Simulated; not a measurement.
# Os3Si4La2, PBE: a self-consistent calculation at fixed positions

Program: an electronic-structure code (development build), plane waves with its own PAW datasets. The cell is a crystal's, with a point defect. It was generated, and needn't be a real material.

## Input

Lengths are in Å, energies in eV and positions fractional. Keys for the starting density, mixing and convergence are left out.

```yaml
crystal:
  lattice:
    - [-2.015683, 6.336914, 5.128778]
    - [4.177039, 0.006165, 0.053084]
    - [2.028014, 2.156303, -5.178727]
  atoms:
    - { symbol: Os, position: [0.897814, 0.244965, 0.360478] }
    - { symbol: Os, position: [0.15511, 0.726918, 0.675231] }
    - { symbol: Os, position: [0.612009, 0.658768, 0.128016] }
    - { symbol: Si, position: [0.181835, 0.374337, 0.443698] }
    - { symbol: Si, position: [0.674069, 0.377033, 0.924536] }
    - { symbol: Si, position: [0.315837, 0.72172, 0.061585] }
    - { symbol: Si, position: [0.808843, 0.661351, 0.571652] }
    - { symbol: La, position: [0.025141, 0.032586, 0.001012] }
    - { symbol: La, position: [0.495581, 0.868263, 0.576276] }
kpoints:
  mp_grid: { grid: [3, 5, 4], shift: [0.0, 0.0, 0.0] }
magnetization:
  spin_polarized: false
scf:
  occupations: { method: fermi_dirac }
  lower_state_search: "off"
hamiltonian:
  pseudopotentials: { kind: paw }
  xc: pbe
basis:
  ecutwfc: 420
```

## Result

- Free energy: -49198.2773 eV per cell, -5466.4753 eV per atom (its zero depends on the PAW datasets)
- Energy extrapolated to zero smearing: -49198.1751 eV per cell
- Valence electrons: 86
- k-points at the start of the run: 31
- Spin: not polarised

Electrons near each atom are the smooth valence density's integral over a sphere (radii in Å: Os 1.40, Si 1.40, La 1.40). The spheres may overlap, only waves up to 11 Å⁻¹ are summed, and the values aren't ionic charges.

| Atom | Electrons |
|---|---|
| Os 1 | 14.89 |
| Os 2 | 14.98 |
| Os 3 | 14.92 |
| Si 4 | 3.83 |
| Si 5 | 3.82 |
| Si 6 | 3.69 |
| Si 7 | 3.50 |
| La 8 | 8.25 |
| La 9 | 8.35 |

Long-wave Fourier components of the smooth valence density, as its integral over the cell times exp(-iG·r), in electrons:

| h k l | d, Å | Re | Im |
|---|---|---|---|
| 1 0 0 | 7.829 | 8.36 | 4.36 |
| 0 0 1 | 5.396 | -4.42 | -3.93 |
| 1 0 -1 | 5.191 | -25.0 | 2.65 |
| 1 0 1 | 3.947 | 9.63 | 6.23 |
| 2 0 0 | 3.914 | 7.25 | -12.7 |
| 0 1 0 | 3.908 | -1.89 | 13.4 |
| 1 -1 -1 | 3.841 | 7.57 | 7.30 |
| 2 0 -1 | 3.714 | -7.73 | -6.44 |
| 1 -1 0 | 3.701 | -4.28 | 11.2 |
| 0 1 1 | 3.681 | -14.2 | 7.94 |
| 1 1 0 | 3.323 | 13.7 | -16.9 |
| 2 -1 -1 | 3.255 | 2.62 | -6.47 |
| 1 1 1 | 2.982 | -13.4 | -2.70 |
| 2 -1 0 | 2.973 | -14.0 | 9.09 |

This state isn't known to be the ground state.
